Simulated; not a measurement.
# Fe2, PBE +U with spin-orbit coupling: a self-consistent calculation at fixed positions

Program: an electronic-structure code (development build), plane waves with its own PAW datasets. The cell is a known structure type with other elements put in, then strained and with its atoms displaced. It was generated, and needn't be a real material.

## Input

Lengths are in Å, energies in eV and positions fractional. Keys for the starting density, mixing and convergence are left out.

```yaml
crystal:
  lattice:
    - [1.314998, 2.267688, -0.042103]
    - [-1.299687, 2.258848, -0.004905]
    - [-0.058855, -0.042941, 4.206673]
  atoms:
    - { symbol: Fe, position: [0.308234, 0.323488, 0.251033], spin: 4, spin_axis: [0.50158, 0.86496, -0.01606] }
    - { symbol: Fe, position: [0.658656, 0.724066, 0.733622], spin: 4, spin_axis: [0.50158, 0.86496, -0.01606] }
kpoints:
  mp_grid: { grid: [8, 8, 4], shift: [0.5, 0.5, 0.5] }
magnetization:
  noncollinear: true
  spin_orbit: true
scf:
  occupations: { method: fermi_dirac }
hamiltonian:
  pseudopotentials: { kind: paw_fr }
  xc: pbe
  hubbard:
    projectors: all-electron-ortho-atomic
    sites: [{ species: Fe, l: d, u: 4.53, j: 0.71 }]
basis:
  ecutwfc: 420
```

## Result

- Free energy: -8956.7984 eV per cell, -4478.3992 eV per atom (its zero depends on the PAW datasets)
- Energy extrapolated to zero smearing: -8956.7869 eV per cell
- Valence electrons: 32
- k-points at the start of the run: 256 (the crystal's symmetry wasn't imposed)
- Spin: spinor wavefunctions
- Total spin moment of the cell: about (0.0, 0.0, 0.0) μB

Electrons near each atom are the smooth valence density's integral over a sphere (radii in Å: Fe 1.40). The spheres may overlap, only waves up to 11 Å⁻¹ are summed, and the values aren't ionic charges. The spin moments are the program's own, under a smooth weight round each atom that overlaps its neighbours', so an atom can show some of a neighbour's spin and they needn't add up to the total.

| Atom | Electrons | Spin moment (x, y, z), μB |
|---|---|---|
| Fe 1 | 15.80 | 0.04, 2.50, -0.01 |
| Fe 2 | 15.80 | -0.05, -2.50, 0.01 |

Eigenvalues of the Hubbard occupation matrices (spin and orbital together):

- Fe 1 3d: 0.06 0.07 0.08 0.88 0.90 0.93 0.95 0.96 0.97 0.97
- Fe 2 3d: 0.06 0.07 0.08 0.88 0.90 0.93 0.95 0.96 0.97 0.97

Long-wave Fourier components of the smooth valence density, as its integral over the cell times exp(-iG·r), in electrons:

| h k l | d, Å | Re | Im |
|---|---|---|---|
| 0 0 1 | 4.205 | -1.46 | -0.07 |
| 1 0 0 | 2.270 | -8.47 | -0.89 |
| 1 1 0 | 2.263 | -13.4 | 0.61 |
| 0 1 0 | 2.257 | -5.68 | 0.86 |
| 0 0 2 | 2.102 | -17.5 | -1.69 |
| 1 0 -1 | 2.027 | 15.6 | 0.87 |
| 1 1 -1 | 2.010 | -11.2 | 1.05 |
| 0 1 1 | 2.001 | -15.6 | 1.59 |
| 0 1 -1 | 1.977 | 15.7 | -3.15 |
| 1 1 1 | 1.976 | 12.4 | 0.04 |
| 1 0 1 | 1.969 | -14.1 | -2.17 |
| 1 0 -2 | 1.570 | 4.51 | 0.03 |
| 1 1 -2 | 1.556 | 9.69 | -1.38 |
| 0 1 2 | 1.549 | 5.13 | -0.27 |

This state isn't known to be the ground state.
